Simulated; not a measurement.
# Pb2Bi2Cl2O4, PBE with spin-orbit coupling: a self-consistent calculation at fixed positions

Program: an electronic-structure code (development build), plane waves with its own PAW datasets. The cell is strained, with displaced atoms. It was generated, and needn't be a real material.

## Input

Lengths are in Å, energies in eV and positions fractional. Keys for the starting density, mixing and convergence are left out.

```yaml
crystal:
  lattice:
    - [-5.560539, 0.008087, 0.126615]
    - [0.008012, -5.441992, 0.001906]
    - [2.64048, -0.006167, 5.897618]
  atoms:
    - { symbol: Pb, position: [0.453513, 0.777814, 0.791943] }
    - { symbol: Pb, position: [0.659665, 0.254748, 0.21575] }
    - { symbol: Bi, position: [0.088676, 0.763583, 0.190791] }
    - { symbol: Bi, position: [0.91514, 0.245016, 0.848927] }
    - { symbol: Cl, position: [0.745913, 0.756504, 0.492387] }
    - { symbol: Cl, position: [0.27297, 0.28129, 0.502996] }
    - { symbol: O, position: [0.767429, 0.051564, 0.000285] }
    - { symbol: O, position: [0.200556, 0.482054, 0.981786] }
    - { symbol: O, position: [0.259965, 0.987349, 0.017663] }
    - { symbol: O, position: [0.74251, 0.452699, 0.014534] }
kpoints:
  mp_grid: { grid: [4, 4, 3], shift: [0.0, 0.0, 0.5] }
magnetization:
  noncollinear: true
  spin_orbit: true
scf:
  occupations: { method: gaussian, width: 0.0111 }
hamiltonian:
  pseudopotentials: { kind: paw_fr }
  xc: pbe
total_charge: -1
basis:
  ecutwfc: 420
```

## Result

- Free energy: -53180.3344 eV per cell, -5318.0334 eV per atom (its zero depends on the PAW datasets)
- Energy extrapolated to zero smearing: -53180.3343 eV per cell
- Valence electrons: 97
- k-points at the start of the run: 26
- Spin: spinor wavefunctions, with every site's spin moment under 0.01 μB

Electrons near each atom are the smooth valence density's integral over a sphere (radii in Å: Pb 1.40, Bi 1.40, Cl 1.28, O 0.95). The spheres may overlap, only waves up to 11 Å⁻¹ are summed, and the values aren't ionic charges.

| Atom | Electrons |
|---|---|
| Pb 1 | 11.99 |
| Pb 2 | 12.54 |
| Bi 3 | 12.94 |
| Bi 4 | 13.67 |
| Cl 5 | 6.25 |
| Cl 6 | 6.24 |
| O 7 | 5.99 |
| O 8 | 5.73 |
| O 9 | 5.69 |
| O 10 | 5.91 |

Long-wave Fourier components of the smooth valence density, as its integral over the cell times exp(-iG·r), in electrons:

| h k l | d, Å | Re | Im |
|---|---|---|---|
| 0 0 1 | 5.956 | 27.5 | -2.29 |
| 0 1 0 | 5.442 | 2.02 | -3.70 |
| 1 0 0 | 5.127 | 4.24 | 6.01 |
| 1 0 -1 | 4.949 | 5.57 | 7.35 |
| 0 1 1 | 4.019 | 1.08 | -4.52 |
| 0 1 -1 | 4.016 | 1.99 | -5.63 |
| 1 -1 0 | 3.736 | -15.6 | 3.31 |
| 1 1 0 | 3.727 | 12.7 | -3.65 |
| 1 -1 -1 | 3.667 | 9.25 | -1.41 |
| 1 1 -1 | 3.656 | -7.89 | 2.50 |
| 1 0 1 | 3.304 | 8.06 | -1.83 |
| 1 0 -2 | 3.162 | 6.30 | -2.17 |
| 0 0 2 | 2.978 | 3.15 | 2.23 |
| 1 -1 1 | 2.825 | -37.9 | 4.57 |

This state isn't known to be the ground state.
